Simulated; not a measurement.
# Cs2Cl2O6, r2SCAN: a self-consistent calculation at fixed positions

Program: an electronic-structure code (development build), plane waves with its own PAW datasets. The cell is a slab in vacuum. It was generated, and needn't be a real material.

## Input

Lengths are in Å, energies in eV and positions fractional. Keys for the starting density, mixing and convergence are left out.

```yaml
crystal:
  lattice:
    - [5.779841, 0.0, 0.0]
    - [-0.053226, -7.24876, 0.0]
    - [0.0, 0.0, 15.596568]
  atoms:
    - { symbol: Cs, position: [0.76511, 0.727349, 0.051926] }
    - { symbol: Cs, position: [0.234182, 0.462306, 0.253707] }
    - { symbol: Cl, position: [0.753232, 0.249322, 0.126326] }
    - { symbol: Cl, position: [0.253573, 0.929396, 0.17029] }
    - { symbol: O, position: [0.735778, 0.291281, 0.234172] }
    - { symbol: O, position: [0.260348, 0.941141, 0.072097] }
    - { symbol: O, position: [0.535623, 0.38072, 0.095098] }
    - { symbol: O, position: [0.041879, 0.832237, 0.18897] }
    - { symbol: O, position: [0.451362, 0.84362, 0.196998] }
    - { symbol: O, position: [0.953974, 0.371688, 0.097481] }
kpoints:
  mp_grid: { grid: [3, 3, 1], shift: [0.0, 0.0, 0.0] }
magnetization:
  spin_polarized: false
scf:
  occupations: { method: fermi_dirac, width: 0.0209 }
  lower_state_search: "off"
hamiltonian:
  pseudopotentials: { kind: paw }
  xc: r2scan
basis:
  ecutwfc: 500
```

## Result

- Free energy: -16939.8387 eV per cell, -1693.9839 eV per atom (its zero depends on the PAW datasets)
- Energy extrapolated to zero smearing: -16939.8387 eV per cell
- Valence electrons: 68
- k-points at the start of the run: 5
- Spin: not polarised

Electrons near each atom are the smooth valence density's integral over a sphere (radii in Å: Cs 1.40, Cl 1.28, O 0.95). The spheres may overlap, only waves up to 11 Å⁻¹ are summed, and the values aren't ionic charges.

| Atom | Electrons |
|---|---|
| Cs 1 | 6.71 |
| Cs 2 | 6.69 |
| Cl 3 | 7.56 |
| Cl 4 | 9.73 |
| O 5 | 5.58 |
| O 6 | 5.83 |
| O 7 | 5.64 |
| O 8 | 6.01 |
| O 9 | 6.12 |
| O 10 | 5.81 |

Long-wave Fourier components of the smooth valence density, as its integral over the cell times exp(-iG·r), in electrons:

| h k l | d, Å | Re | Im |
|---|---|---|---|
| 0 0 1 | 15.597 | 35.9 | -48.6 |
| 0 0 2 | 7.798 | -11.7 | -39.7 |
| 0 1 0 | 7.249 | -0.71 | 0.11 |
| 0 1 1 | 6.574 | 0.33 | 2.14 |
| 0 1 -1 | 6.574 | 3.23 | 1.21 |
| 1 0 0 | 5.780 | 0.28 | -0.37 |
| 1 0 1 | 5.420 | -2.89 | 3.58 |
| 1 0 -1 | 5.420 | 3.46 | 3.76 |
| 0 1 2 | 5.309 | -0.09 | -2.19 |
| 0 1 -2 | 5.309 | 0.22 | 5.66 |
| 0 0 3 | 5.199 | -17.8 | -7.69 |
| 1 0 2 | 4.643 | 1.85 | 6.44 |
| 1 0 -2 | 4.643 | -1.36 | 7.07 |
| 1 -1 0 | 4.535 | -12.5 | -10.5 |

This state isn't known to be the ground state.
